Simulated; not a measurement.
# Ge4Cd4Na2, a composed functional: a self-consistent calculation at fixed positions

Program: an electronic-structure code (development build), plane waves with its own PAW datasets. The cell is a slab in vacuum. It was generated, and needn't be a real material.

## Input

Lengths are in Å, energies in eV and positions fractional. Keys for the starting density, mixing and convergence are left out.

```yaml
crystal:
  lattice:
    - [4.490835, 0.0, 0.0]
    - [-0.087627, -4.263943, 0.0]
    - [0.0, 0.0, 26.2050546]
  atoms:
    - { symbol: Ge, position: [0.676964, 0.672696, 0.41819913] }
    - { symbol: Ge, position: [0.170328, 0.128407, 0.62099997] }
    - { symbol: Ge, position: [0.680746, 0.67189, 0.3243649] }
    - { symbol: Ge, position: [0.163824, 0.147961, 0.52661883] }
    - { symbol: Cd, position: [0.678704, 0.156638, 0.47281851] }
    - { symbol: Cd, position: [0.183087, 0.619193, 0.6756351] }
    - { symbol: Cd, position: [0.174072, 0.661136, 0.47127228] }
    - { symbol: Cd, position: [0.662566, 0.108925, 0.6753087] }
    - { symbol: Na, position: [0.187377, 0.147194, 0.37000356] }
    - { symbol: Na, position: [0.664346, 0.649643, 0.57474615] }
kpoints:
  mp_grid: { grid: [4, 4, 1], shift: [0.5, 0.0, 0.0] }
magnetization:
  spin_polarized: false
scf:
  occupations: { method: gaussian, width: 0.1089 }
  lower_state_search: "off"
hamiltonian:
  pseudopotentials: { kind: paw }
  xc: { exchange: r2scan, correlation: pbe }
efield:
  axis: 3
  dipole_correction: true
  amplitude: -0.15
basis:
  ecutwfc: 500
```

## Result

- Free energy: -53255.0695 eV per cell, -5325.5069 eV per atom (its zero depends on the PAW datasets)
- Energy extrapolated to zero smearing: -53255.0573 eV per cell
- Valence electrons: 154
- k-points at the start of the run: 8
- Spin: not polarised

Electrons near each atom are the smooth valence density's integral over a sphere (radii in Å: Ge 1.40, Cd 1.40, Na 1.40). The spheres may overlap, only waves up to 11 Å⁻¹ are summed, and the values aren't ionic charges.

| Atom | Electrons |
|---|---|
| Ge 1 | 13.20 |
| Ge 2 | 13.14 |
| Ge 3 | 12.59 |
| Ge 4 | 13.16 |
| Cd 5 | 18.98 |
| Cd 6 | 18.79 |
| Cd 7 | 18.96 |
| Cd 8 | 18.75 |
| Na 9 | 8.20 |
| Na 10 | 8.20 |

Long-wave Fourier components of the smooth valence density, as its integral over the cell times exp(-iG·r), in electrons:

| h k l | d, Å | Re | Im |
|---|---|---|---|
| 0 0 1 | 26.205 | -113 | 18.7 |
| 0 0 2 | 13.102 | 30.7 | -11.8 |
| 0 0 3 | 8.735 | 19.5 | -16.9 |
| 0 0 4 | 6.551 | -6.12 | 39.2 |
| 0 0 5 | 5.241 | -33.6 | -35.3 |
| 1 0 0 | 4.490 | -0.91 | -0.47 |
| 1 0 1 | 4.425 | 14.6 | 8.59 |
| 1 0 -1 | 4.425 | -17.2 | -3.48 |
| 0 0 6 | 4.367 | 44.9 | 14.0 |
| 0 1 0 | 4.264 | 5.22 | 3.85 |
| 1 0 2 | 4.247 | -13.8 | -13.3 |
| 1 0 -2 | 4.247 | 23.9 | 2.46 |
| 0 1 1 | 4.209 | 8.22 | 9.16 |
| 0 1 -1 | 4.209 | -18.8 | -9.50 |

This state isn't known to be the ground state.
